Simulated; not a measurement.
# H8I11O4K4, a composed functional: a self-consistent calculation at fixed positions

Program: an electronic-structure code (development build), plane waves with its own PAW datasets. The cell is a crystal's, with a point defect. It was generated, and needn't be a real material.

## Input

Lengths are in Å, energies in eV and positions fractional. Keys for the starting density, mixing and convergence are left out.

```yaml
crystal:
  lattice:
    - [8.995034, -0.03972, -0.415479]
    - [-0.043105, 9.969908, -0.015717]
    - [-4.578191, 0.004977, 8.393937]
  atoms:
    - { symbol: H, position: [0.377372, 0.793844, 0.370336] }
    - { symbol: H, position: [0.882925, 0.792548, 0.374276] }
    - { symbol: H, position: [0.892436, 0.207504, 0.884973] }
    - { symbol: H, position: [0.376028, 0.207901, 0.873707] }
    - { symbol: H, position: [0.357568, 0.647249, 0.336145] }
    - { symbol: H, position: [0.845736, 0.649155, 0.330873] }
    - { symbol: H, position: [0.857661, 0.353461, 0.837419] }
    - { symbol: H, position: [0.35195, 0.346794, 0.829628] }
    - { symbol: I, position: [0.198314, 0.028816, 0.996443] }
    - { symbol: I, position: [0.696254, 0.034935, 0.003702] }
    - { symbol: I, position: [0.699975, 0.966252, 0.50366] }
    - { symbol: I, position: [0.187751, 0.968288, 0.494846] }
    - { symbol: O, position: [0.339754, 0.736984, 0.289198] }
    - { symbol: O, position: [0.848465, 0.737107, 0.291763] }
    - { symbol: O, position: [0.843711, 0.268008, 0.791727] }
    - { symbol: O, position: [0.346257, 0.262614, 0.792547] }
    - { symbol: I, position: [0.167329, 0.452624, 0.396348] }
    - { symbol: I, position: [0.164769, 0.54435, 0.90356] }
    - { symbol: I, position: [0.672448, 0.551997, 0.910762] }
    - { symbol: K, position: [0.517014, 0.764672, 0.122484] }
    - { symbol: K, position: [0.013769, 0.761989, 0.119119] }
    - { symbol: K, position: [0.020617, 0.237801, 0.628655] }
    - { symbol: K, position: [0.513933, 0.232945, 0.624446] }
    - { symbol: I, position: [0.685852, 0.239417, 0.204652] }
    - { symbol: I, position: [0.183384, 0.24341, 0.207248] }
    - { symbol: I, position: [0.177919, 0.755285, 0.691905] }
    - { symbol: I, position: [0.681119, 0.756667, 0.704604] }
kpoints:
  mp_grid: { grid: [3, 2, 3], shift: [0.0, 0.0, 0.5] }
magnetization:
  spin_polarized: false
scf:
  occupations: { method: fermi_dirac }
  lower_state_search: "off"
hamiltonian:
  pseudopotentials: { kind: paw }
  xc: { exchange: r2scan, correlation: pbesol }
basis:
  ecutwfc: 500
```

## Result

- Free energy: -91520.6001 eV per cell, -3389.6519 eV per atom (its zero depends on the PAW datasets)
- Energy extrapolated to zero smearing: -91520.5238 eV per cell
- Valence electrons: 255
- k-points at the start of the run: 10
- Spin: not polarised

Electrons near each atom are the smooth valence density's integral over a sphere (radii in Å: H 0.66, I 1.40, O 0.95, K 1.40). The spheres may overlap, only waves up to 11 Å⁻¹ are summed, and the values aren't ionic charges.

| Atom | Electrons |
|---|---|
| H 1 | 1.34 |
| H 2 | 1.33 |
| H 3 | 1.03 |
| H 4 | 1.35 |
| H 5 | 1.02 |
| H 6 | 1.08 |
| H 7 | 1.14 |
| H 8 | 1.24 |
| I 9 | 15.09 |
| I 10 | 15.10 |
| I 11 | 15.09 |
| I 12 | 15.09 |
| O 13 | 6.12 |
| O 14 | 6.14 |
| O 15 | 6.07 |
| O 16 | 6.20 |
| I 17 | 15.10 |
| I 18 | 15.09 |
| I 19 | 15.11 |
| K 20 | 7.83 |
| K 21 | 7.85 |
| K 22 | 7.84 |
| K 23 | 7.84 |
| I 24 | 15.09 |
| I 25 | 15.01 |
| I 26 | 15.00 |
| I 27 | 15.02 |

Long-wave Fourier components of the smooth valence density, as its integral over the cell times exp(-iG·r), in electrons:

| h k l | d, Å | Re | Im |
|---|---|---|---|
| 0 1 0 | 9.970 | 19.7 | 5.02 |
| 0 0 1 | 8.174 | 13.1 | 7.45 |
| 1 0 -1 | 8.071 | 0.67 | 16.9 |
| 1 0 0 | 7.698 | 9.98 | -12.8 |
| 0 1 -1 | 6.333 | 4.19 | 1.22 |
| 0 1 1 | 6.309 | -29.1 | -14.3 |
| 1 -1 -1 | 6.292 | -7.16 | -14.4 |
| 1 1 -1 | 6.254 | 0.44 | -14.1 |
| 1 -1 0 | 6.121 | -2.96 | 14.2 |
| 1 1 0 | 6.065 | -11.9 | 11.2 |
| 0 2 0 | 4.985 | -22.4 | -8.46 |
| 1 0 -2 | 4.780 | -10.6 | -10.3 |
| 1 0 1 | 4.548 | -13.3 | 7.01 |
| 2 0 -1 | 4.495 | -12.5 | -5.97 |

This state isn't known to be the ground state.
